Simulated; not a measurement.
# F6CuSn, PBE0: a self-consistent calculation at fixed positions

Program: an electronic-structure code (development build), plane waves with its own PAW datasets. The cell is strained, with displaced atoms. It was generated, and needn't be a real material.

## Input

Lengths are in Å, energies in eV and positions fractional. Keys for the starting density, mixing and convergence are left out.

```yaml
crystal:
  lattice:
    - [2.484953, 4.413903, 0.046809]
    - [-2.555903, 4.454867, 0.021785]
    - [-2.509782, 1.534169, 4.541472]
  atoms:
    - { symbol: F, position: [0.412495, 0.554497, 0.239006] }
    - { symbol: F, position: [0.027769, 0.149228, 0.25769] }
    - { symbol: F, position: [0.821007, 0.781064, 0.229368] }
    - { symbol: F, position: [0.620539, 0.436427, 0.742121] }
    - { symbol: F, position: [0.973537, 0.806657, 0.762774] }
    - { symbol: F, position: [0.19948, 0.2126, 0.771616] }
    - { symbol: Cu, position: [0.500749, 0.002724, 0.52356] }
    - { symbol: Sn, position: [0.006964, 0.996064, 0.000499] }
kpoints:
  mp_grid: { grid: [3, 3, 2], shift: [0, 0, 0] }
magnetization:
  spin_polarized: false
scf:
  occupations: { method: gaussian, width: 0.095 }
hamiltonian:
  pseudopotentials: { kind: paw }
  xc: pbe0
basis:
  ecutwfc: 420
```

## Result

The hybrid ran on the mesh above. Its free energy and density were then corrected to a 4×5×4 mesh, by adding the change that a PBE run showed between the two meshes.

- Free energy: -17498.3025 eV per cell, -2187.2878 eV per atom (its zero depends on the PAW datasets)
- Valence electrons: 75
- k-points at the start of the run: 10
- Spin: not polarised

Electrons near each atom are the smooth valence density's integral over a sphere (radii in Å: F 0.96, Cu 1.40, Sn 1.40). The spheres may overlap, only waves up to 11 Å⁻¹ are summed, and the values aren't ionic charges.

| Atom | Electrons |
|---|---|
| F 1 | 6.77 |
| F 2 | 6.75 |
| F 3 | 6.83 |
| F 4 | 6.80 |
| F 5 | 6.72 |
| F 6 | 6.81 |
| Cu 7 | 17.66 |
| Sn 8 | 13.70 |

Long-wave Fourier components of the smooth valence density, as its integral over the cell times exp(-iG·r), in electrons:

| h k l | d, Å | Re | Im |
|---|---|---|---|
| 0 0 1 | 4.542 | -3.83 | 2.33 |
| 0 1 1 | 4.197 | 0.17 | 2.63 |
| 1 1 0 | 4.197 | -0.54 | 0.26 |
| 1 0 0 | 4.165 | 0.99 | 0.34 |
| 1 1 1 | 3.743 | 22.1 | -3.96 |
| 0 1 0 | 3.705 | 21.7 | 0.49 |
| 1 0 -1 | 3.640 | 23.2 | 1.47 |
| 1 0 1 | 2.704 | 23.0 | -2.76 |
| 0 1 2 | 2.695 | 25.3 | -2.70 |
| 1 1 -1 | 2.681 | 20.8 | 4.20 |
| 1 2 1 | 2.568 | 5.98 | -3.81 |
| 2 1 0 | 2.532 | 7.81 | 1.32 |
| 1 -1 -1 | 2.520 | 7.08 | 3.63 |
| 1 1 2 | 2.338 | -9.00 | 3.01 |

This state isn't known to be the ground state.
